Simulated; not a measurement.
# Cr2O2Br2, PBE +U: a self-consistent calculation at fixed positions

Program: an electronic-structure code (development build), plane waves with its own PAW datasets. The cell matches entry 1534386 of the Crystallography Open Database, at 1.027 times its volume per atom.

## Input

Lengths are in Å, energies in eV and positions fractional. Keys for the starting density, mixing and convergence are left out.

```yaml
crystal:
  lattice:
    - [3.89699156, 0.0, 0.0]
    - [0.0, 3.26043923, 0.0]
    - [0.0, 0.0, 8.43356186]
  atoms:
    - { symbol: Cr, position: [0.25, 0.25, 0.102] }
    - { symbol: Cr, position: [0.75, 0.75, 0.898] }
    - { symbol: O, position: [0.25, 0.75, 0.965] }
    - { symbol: O, position: [0.75, 0.25, 0.035] }
    - { symbol: Br, position: [0.25, 0.75, 0.32] }
    - { symbol: Br, position: [0.75, 0.25, 0.68] }
kpoints:
  mp_grid: { grid: [5, 6, 2], shift: [0.5, 0.0, 0.0] }
magnetization:
  spin_polarized: true
scf:
  occupations: { method: fermi_dirac }
hamiltonian:
  pseudopotentials: { kind: paw }
  xc: pbe
  hubbard:
    projectors: all-electron-ortho-atomic
    sites: [{ species: Cr, l: d, u: 5.37, j: 0.93 }]
basis:
  ecutwfc: 420
```

## Result

- Free energy: -13455.6538 eV per cell, -2242.6090 eV per atom (its zero depends on the PAW datasets)
- Energy extrapolated to zero smearing: -13455.6538 eV per cell
- Valence electrons: 54
- k-points at the start of the run: 24
- Spin: collinear
- Total spin moment of the cell: about 6.0 μB

Electrons near each atom are the smooth valence density's integral over a sphere (radii in Å: Cr 1.40, O 0.95, Br 1.40). The spheres may overlap, only waves up to 11 Å⁻¹ are summed, and the values aren't ionic charges. The spin moments are the program's own, from other spheres that don't overlap.

| Atom | Electrons | Spin moment, μB |
|---|---|---|
| Cr 1 | 13.68 | 2.43 |
| Cr 2 | 13.68 | 2.43 |
| O 3 | 5.77 | -0.01 |
| O 4 | 5.77 | -0.01 |
| Br 5 | 6.18 | -0.01 |
| Br 6 | 6.18 | -0.01 |

Long-wave Fourier components of the smooth valence density, as its integral over the cell times exp(-iG·r), in electrons:

| h k l | d, Å | Re | Im |
|---|---|---|---|
| 0 0 1 | 8.434 | 26.9 | 0.00 |
| 0 0 2 | 4.217 | 9.87 | 0.00 |
| 1 0 1 | 3.538 | -16.7 | 0.00 |
| 1 0 -1 | 3.538 | 16.7 | 0.00 |
| 0 1 1 | 3.041 | -7.75 | 0.00 |
| 0 1 -1 | 3.041 | 7.75 | 0.00 |
| 1 0 2 | 2.862 | -9.62 | 0.00 |
| 1 0 -2 | 2.862 | 9.62 | 0.00 |
| 0 0 3 | 2.811 | 5.57 | 0.00 |
| 0 1 2 | 2.579 | -22.6 | 0.00 |
| 0 1 -2 | 2.579 | 22.6 | 0.00 |
| 1 1 0 | 2.501 | -4.68 | 0.00 |
| 1 -1 0 | 2.501 | 4.68 | 0.00 |
| 1 1 1 | 2.397 | -6.63 | 0.00 |

This state isn't known to be the ground state.
